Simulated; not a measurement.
# Li4Y4O8, BLYP: a self-consistent calculation at fixed positions

Program: an electronic-structure code (development build), plane waves with its own PAW datasets. The cell is strained, with displaced atoms. It was generated, and needn't be a real material.

## Input

Lengths are in Å, energies in eV and positions fractional. Keys for the starting density, mixing and convergence are left out.

```yaml
crystal:
  lattice:
    - [6.157882, 0.121985, -0.010619]
    - [0.123281, 5.876771, -0.060077]
    - [-3.01965, -0.11249, 5.736332]
  atoms:
    - { symbol: Li, position: [0.255519, 0.627527, 0.001821] }
    - { symbol: Li, position: [0.746151, 0.13454, 0.493522] }
    - { symbol: Li, position: [0.74786, 0.375985, 0.99427] }
    - { symbol: Li, position: [0.246811, 0.880173, 0.500473] }
    - { symbol: "Y", position: [0.247458, 0.12856, 0.999384] }
    - { symbol: "Y", position: [0.747289, 0.626404, 0.506123] }
    - { symbol: "Y", position: [0.755817, 0.870324, 0.001934] }
    - { symbol: "Y", position: [0.251222, 0.371477, 0.500807] }
    - { symbol: O, position: [0.994478, 0.15403, 0.195052] }
    - { symbol: O, position: [0.004011, 0.651906, 0.298116] }
    - { symbol: O, position: [0.005396, 0.849387, 0.80492] }
    - { symbol: O, position: [0.009018, 0.345244, 0.707645] }
    - { symbol: O, position: [0.455044, 0.103243, 0.753404] }
    - { symbol: O, position: [0.561256, 0.597151, 0.757593] }
    - { symbol: O, position: [0.559996, 0.902053, 0.255046] }
    - { symbol: O, position: [0.44742, 0.405574, 0.248817] }
kpoints:
  mp_grid: { grid: [4, 3, 3], shift: [0.0, 0.5, 0.5] }
magnetization:
  spin_polarized: false
scf:
  occupations: { method: methfessel_paxton, width: 0.2237 }
  lower_state_search: "off"
hamiltonian:
  pseudopotentials: { kind: paw }
  xc: blyp
basis:
  ecutwfc: 420
```

## Result

- Free energy: -20847.7746 eV per cell, -1302.9859 eV per atom (its zero depends on the PAW datasets)
- Energy extrapolated to zero smearing: -20847.7746 eV per cell
- Valence electrons: 104
- k-points at the start of the run: 19
- Spin: not polarised

Electrons near each atom are the smooth valence density's integral over a sphere (radii in Å: Li 1.40, Y 1.40, O 0.95). The spheres may overlap, only waves up to 11 Å⁻¹ are summed, and the values aren't ionic charges.

| Atom | Electrons |
|---|---|
| Li 1 | 3.13 |
| Li 2 | 3.07 |
| Li 3 | 3.21 |
| Li 4 | 3.02 |
| Y 5 | 9.12 |
| Y 6 | 9.07 |
| Y 7 | 9.13 |
| Y 8 | 9.07 |
| O 9 | 5.72 |
| O 10 | 5.71 |
| O 11 | 5.72 |
| O 12 | 5.72 |
| O 13 | 5.71 |
| O 14 | 5.72 |
| O 15 | 5.71 |
| O 16 | 5.71 |

Long-wave Fourier components of the smooth valence density, as the integral over the cell of the density times exp(-iG·r), in electrons:

| h k l | d, Å | Re | Im |
|---|---|---|---|
| 0 1 0 | 5.872 | -0.29 | -0.36 |
| 0 0 1 | 5.730 | 0.97 | 0.30 |
| 1 0 0 | 5.443 | 1.51 | 0.34 |
| 1 0 -1 | 5.401 | 0.87 | 0.15 |
| 0 1 -1 | 4.141 | 16.7 | 0.32 |
| 1 1 -1 | 4.068 | -2.08 | 0.37 |
| 0 1 1 | 4.062 | 17.2 | -0.19 |
| 1 1 0 | 4.047 | -17.4 | 0.40 |
| 1 -1 0 | 3.939 | 18.2 | -0.02 |
| 1 -1 -1 | 3.889 | -2.19 | -0.47 |
| 1 0 1 | 3.259 | 0.81 | 0.10 |
| 1 0 -2 | 3.232 | 2.63 | 0.18 |
| 2 0 -1 | 3.077 | -0.62 | 0.74 |
| 0 2 0 | 2.936 | -1.21 | -0.14 |

This state isn't known to be the ground state.
